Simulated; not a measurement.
# LuNdP4Ni4, r2SCAN: a self-consistent calculation at fixed positions

Program: an electronic-structure code (development build), plane waves with its own PAW datasets. The cell is a crystal's, with a point defect. It was generated, and needn't be a real material.

## Input

Lengths are in Å, energies in eV and positions fractional. Keys for the starting density, mixing and convergence are left out.

```yaml
crystal:
  lattice:
    - [-1.977664, 1.985086, 4.525347]
    - [3.909014, -0.063146, 0.007013]
    - [1.851372, 5.857162, -4.537096]
  atoms:
    - { symbol: Lu, position: [0.991979, 0.981737, 0.001774] }
    - { symbol: Nd, position: [0.489458, 0.940473, 0.514439] }
    - { symbol: P, position: [0.071214, 0.37703, 0.318857] }
    - { symbol: P, position: [0.53617, 0.346705, 0.812176] }
    - { symbol: P, position: [0.410145, 0.617196, 0.215927] }
    - { symbol: P, position: [0.935689, 0.568586, 0.678175] }
    - { symbol: Ni, position: [0.147251, 0.220611, 0.625892] }
    - { symbol: Ni, position: [0.601516, 0.21476, 0.116329] }
    - { symbol: Ni, position: [0.35918, 0.715051, 0.873373] }
    - { symbol: Ni, position: [0.888484, 0.754814, 0.375981] }
kpoints:
  mp_grid: { grid: [4, 5, 3], shift: [0.0, 0.0, 0.0] }
magnetization:
  spin_polarized: false
scf:
  occupations: { method: tetrahedron }
  lower_state_search: standard
hamiltonian:
  pseudopotentials: { kind: paw }
  xc: r2scan
basis:
  ecutwfc: 500
```

## Result

- Free energy: -48513.1012 eV per cell, -4851.3101 eV per atom (its zero depends on the PAW datasets)
- Valence electrons: 131
- k-points at the start of the run: 31
- Spin: not polarised

Electrons near each atom are the smooth valence density's integral over a sphere (radii in Å: Lu 1.40, Nd 1.40, P 1.39, Ni 1.38). The spheres may overlap, only waves up to 11 Å⁻¹ are summed, and the values aren't ionic charges.

| Atom | Electrons |
|---|---|
| Lu 1 | 22.87 |
| Nd 2 | 11.76 |
| P 3 | 5.41 |
| P 4 | 5.37 |
| P 5 | 5.26 |
| P 6 | 5.09 |
| Ni 7 | 18.50 |
| Ni 8 | 18.08 |
| Ni 9 | 18.23 |
| Ni 10 | 18.26 |

Long-wave Fourier components of the smooth valence density, as its integral over the cell times exp(-iG·r), in electrons:

| h k l | d, Å | Re | Im |
|---|---|---|---|
| 0 0 1 | 7.203 | 10.5 | 1.53 |
| 1 0 0 | 4.779 | 9.81 | -6.13 |
| 1 0 -1 | 4.532 | -32.2 | 3.46 |
| 0 0 2 | 3.602 | 21.0 | -1.14 |
| 1 0 1 | 3.594 | 19.4 | 0.03 |
| 0 1 0 | 3.593 | 22.2 | 4.32 |
| 1 -1 -1 | 3.584 | 16.2 | -2.05 |
| 1 -1 0 | 3.474 | 13.0 | -0.69 |
| 0 1 1 | 3.393 | 11.4 | -4.06 |
| 1 0 -2 | 3.294 | 11.1 | -2.18 |
| 0 1 -1 | 3.062 | 8.41 | 0.76 |
| 1 -1 -2 | 2.996 | 13.7 | -1.45 |
| 1 -1 1 | 2.813 | -24.2 | 2.58 |
| 0 1 2 | 2.724 | -23.8 | -6.14 |

This state isn't known to be the ground state.
